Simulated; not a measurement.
# Rb2CrCl4Pt3BCe, BLYP: a self-consistent calculation at fixed positions

Program: an electronic-structure code (development build), plane waves with its own PAW datasets. The cell is a stack of two films. It was generated, and needn't be a real material.

## Input

Lengths are in Å, energies in eV and positions fractional. Keys for the starting density, mixing and convergence are left out.

```yaml
crystal:
  lattice:
    - [5.490256, -0.004274, 0.067993]
    - [0.004041, -5.09696, 0.076351]
    - [0.137634, -0.16344, 10.84987]
  atoms:
    - { symbol: Rb, position: [0.95431, 0.519679, 0.538647] }
    - { symbol: Rb, position: [0.942864, 0.529143, 0.157972] }
    - { symbol: Cr, position: [0.446861, 0.029151, 0.35481] }
    - { symbol: Cl, position: [0.490098, 0.521934, 0.133235] }
    - { symbol: Cl, position: [0.943948, 0.002603, 0.134211] }
    - { symbol: Cl, position: [0.430763, 0.536181, 0.554969] }
    - { symbol: Cl, position: [0.94918, 0.02666, 0.554617] }
    - { symbol: Pt, position: [0.622004, 0.060967, 0.920387] }
    - { symbol: B, position: [0.643387, 0.658419, 0.903224] }
    - { symbol: Pt, position: [0.871036, 0.521048, 0.792451] }
    - { symbol: Pt, position: [0.39643, 0.510917, 0.778391] }
    - { symbol: Ce, position: [0.10508, 0.937732, 0.893849] }
kpoints:
  mp_grid: { grid: [4, 4, 2], shift: [0.0, 0.5, 0.0] }
magnetization:
  spin_polarized: false
scf:
  occupations: { method: fermi_dirac, width: 0.0118 }
  lower_state_search: "off"
hamiltonian:
  pseudopotentials: { kind: paw }
  xc: blyp
basis:
  ecutwfc: 420
```

## Result

- Free energy: -58679.8750 eV per cell, -4889.9896 eV per atom (its zero depends on the PAW datasets)
- Energy extrapolated to zero smearing: -58679.8670 eV per cell
- Valence electrons: 129
- k-points at the start of the run: 16
- Spin: not polarised

Electrons near each atom are the smooth valence density's integral over a sphere (radii in Å: Rb 1.40, Cr 1.40, Cl 1.28, Pt 1.40, B 1.15, Ce 1.40). The spheres may overlap, only waves up to 11 Å⁻¹ are summed, and the values aren't ionic charges.

| Atom | Electrons |
|---|---|
| Rb 1 | 7.77 |
| Rb 2 | 7.76 |
| Cr 3 | 12.53 |
| Cl 4 | 6.25 |
| Cl 5 | 6.38 |
| Cl 6 | 6.29 |
| Cl 7 | 6.30 |
| Pt 8 | 17.04 |
| B 9 | 3.27 |
| Pt 10 | 17.29 |
| Pt 11 | 17.06 |
| Ce 12 | 9.39 |

Long-wave Fourier components of the smooth valence density, as its integral over the cell times exp(-iG·r), in electrons:

| h k l | d, Å | Re | Im |
|---|---|---|---|
| 0 0 1 | 10.844 | 18.3 | 29.4 |
| 1 0 0 | 5.489 | -5.81 | 10.5 |
| 0 0 2 | 5.422 | -8.43 | 19.9 |
| 0 1 0 | 5.095 | -10.8 | 3.38 |
| 1 0 1 | 4.947 | -6.09 | 12.9 |
| 1 0 -1 | 4.849 | 3.18 | 9.38 |
| 0 1 1 | 4.666 | 2.01 | -22.0 |
| 0 1 -1 | 4.559 | 9.18 | 23.8 |
| 1 0 2 | 3.906 | 2.78 | -15.2 |
| 1 0 -2 | 3.810 | 3.35 | 24.4 |
| 0 1 2 | 3.770 | 28.4 | 17.9 |
| 1 1 0 | 3.736 | -2.27 | 7.03 |
| 1 -1 0 | 3.732 | -7.17 | -4.67 |
| 0 1 -2 | 3.659 | 22.2 | -23.5 |

This state isn't known to be the ground state.
